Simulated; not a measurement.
# LaHg, PBE: a self-consistent calculation at fixed positions

Program: an electronic-structure code (development build), plane waves with its own PAW datasets. The cell is a known structure type with other elements put in, at an estimated volume. It was generated, and needn't be a real material.

## Input

Lengths are in Å, energies in eV and positions fractional. Keys for the starting density, mixing and convergence are left out.

```yaml
crystal:
  lattice:
    - [3.934109, 0.0, 0.0]
    - [0.0, 3.934109, 0.0]
    - [0.0, 0.0, 4.049458]
  atoms:
    - { symbol: La, position: [0.5, 0.5, 0.5] }
    - { symbol: Hg, position: [0.0, 0.0, 0.0] }
kpoints:
  mp_grid: { grid: [5, 5, 5], shift: [0.0, 0.0, 0.0] }
magnetization:
  spin_polarized: false
scf:
  occupations: { method: cold, width: 0.0592 }
  lower_state_search: "off"
hamiltonian:
  pseudopotentials: { kind: paw }
  xc: pbe
basis:
  ecutwfc: 420
```

## Result

- Free energy: -20064.5483 eV per cell, -10032.2741 eV per atom (its zero depends on the PAW datasets)
- Energy extrapolated to zero smearing: -20064.5485 eV per cell
- Valence electrons: 31
- k-points at the start of the run: 18
- Spin: not polarised

Electrons near each atom are the smooth valence density's integral over a sphere (radii in Å: La 1.40, Hg 1.40). The spheres may overlap, only waves up to 11 Å⁻¹ are summed, and the values aren't ionic charges.

| Atom | Electrons |
|---|---|
| La 1 | 8.15 |
| Hg 2 | 18.61 |

Long-wave Fourier components of the smooth valence density, as the integral over the cell of the density times exp(-iG·r), in electrons:

| h k l | d, Å | Re | Im |
|---|---|---|---|
| 0 0 1 | 4.050 | 9.32 | 0.00 |
| 0 1 0 | 3.934 | 9.30 | 0.00 |
| 1 0 0 | 3.934 | 9.30 | 0.00 |
| 0 1 1 | 2.822 | 15.4 | 0.00 |
| 0 1 -1 | 2.822 | 15.4 | 0.00 |
| 1 0 1 | 2.822 | 15.4 | 0.00 |
| 1 0 -1 | 2.822 | 15.4 | 0.00 |
| 1 1 0 | 2.782 | 15.1 | 0.00 |
| 1 -1 0 | 2.782 | 15.1 | 0.00 |
| 1 1 1 | 2.293 | 7.03 | 0.00 |
| 1 1 -1 | 2.293 | 7.03 | 0.00 |
| 1 -1 1 | 2.293 | 7.03 | 0.00 |
| 1 -1 -1 | 2.293 | 7.03 | 0.00 |
| 0 0 2 | 2.025 | 9.35 | 0.00 |

This state isn't known to be the ground state.
